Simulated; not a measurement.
# Ti4Ge4Dy4, PBE +U: a self-consistent calculation at fixed positions

Program: an electronic-structure code (development build), plane waves with its own PAW datasets. The cell matches entry 1526898 of the Crystallography Open Database, at 1.040 times its volume per atom.

## Input

Lengths are in Å, energies in eV and positions fractional. Keys for the starting density, mixing and convergence are left out.

```yaml
crystal:
  lattice:
    - [4.08735028, 0.0, 0.0]
    - [0.0, 8.17470055, 0.0]
    - [0.0, 0.0, 7.70659053]
  atoms:
    - { symbol: Ti, position: [0.75, 0.125, 0.0] }
    - { symbol: Ti, position: [0.75, 0.625, 0.0] }
    - { symbol: Ti, position: [0.25, 0.375, 0.0] }
    - { symbol: Ti, position: [0.25, 0.875, 0.0] }
    - { symbol: Ge, position: [0.25, 0.125, 0.259] }
    - { symbol: Ge, position: [0.25, 0.625, 0.259] }
    - { symbol: Ge, position: [0.75, 0.375, 0.741] }
    - { symbol: Ge, position: [0.75, 0.875, 0.741] }
    - { symbol: Dy, position: [0.25, 0.125, 0.656] }
    - { symbol: Dy, position: [0.25, 0.625, 0.656] }
    - { symbol: Dy, position: [0.75, 0.375, 0.344] }
    - { symbol: Dy, position: [0.75, 0.875, 0.344] }
kpoints:
  mp_grid: { grid: [5, 3, 3], shift: [0.0, 0.5, 0.0] }
magnetization:
  spin_polarized: true
scf:
  occupations: { method: fermi_dirac }
hamiltonian:
  pseudopotentials: { kind: paw }
  xc: pbe
  hubbard:
    projectors: atomic
    sites:
      - { species: Dy, l: f, u_eff: 6.27 }
      - { species: Ti, l: d, u_eff: 1.06 }
basis:
  ecutwfc: 420
```

## Result

- Free energy: -69600.9895 eV per cell, -5800.0825 eV per atom (its zero depends on the PAW datasets)
- Energy extrapolated to zero smearing: -69600.8843 eV per cell
- Valence electrons: 184
- k-points at the start of the run: 23 (the crystal's symmetry wasn't imposed)
- Spin: collinear
- Total spin moment of the cell: about 18.0 μB

Electrons near each atom are the smooth valence density's integral over a sphere (radii in Å: Ti 1.40, Ge 1.40, Dy 1.40). The spheres may overlap, only waves up to 11 Å⁻¹ are summed, and the values aren't ionic charges. The spin moments are the program's own, from other spheres that don't overlap.

| Atom | Electrons | Spin moment, μB |
|---|---|---|
| Ti 1 | 10.77 | -0.79 |
| Ti 2 | 10.77 | -0.79 |
| Ti 3 | 10.77 | -0.76 |
| Ti 4 | 10.77 | -0.78 |
| Ge 5 | 13.12 | 0.00 |
| Ge 6 | 13.12 | 0.00 |
| Ge 7 | 13.12 | 0.00 |
| Ge 8 | 13.12 | 0.00 |
| Dy 9 | 17.72 | 5.18 |
| Dy 10 | 17.72 | 5.18 |
| Dy 11 | 17.72 | 5.18 |
| Dy 12 | 17.72 | 5.18 |

Long-wave Fourier components of the smooth valence density, as its integral over the cell times exp(-iG·r), in electrons:

| h k l | d, Å | Re | Im |
|---|---|---|---|
| 0 0 1 | 7.707 | 0.25 | 0.00 |
| 0 0 2 | 3.853 | -31.6 | 0.00 |
| 1 0 1 | 3.611 | 4.03 | 0.00 |
| 1 0 -1 | 3.611 | -4.04 | 0.00 |
| 0 2 1 | 3.611 | 4.04 | 0.00 |
| 0 2 -1 | 3.611 | -4.03 | 0.00 |
| 1 2 0 | 2.890 | -58.5 | 0.00 |
| 1 -2 0 | 2.890 | 58.5 | 0.00 |
| 1 0 2 | 2.804 | -39.3 | 0.01 |
| 1 0 -2 | 2.804 | 39.3 | 0.00 |
| 0 2 2 | 2.804 | -39.3 | -0.01 |
| 0 2 -2 | 2.804 | 39.3 | 0.00 |
| 1 2 1 | 2.706 | 54.2 | 0.00 |
| 1 2 -1 | 2.706 | 54.2 | 0.00 |

This state isn't known to be the ground state. An open f shell has many self-consistent states, and a run often ends in a higher one.
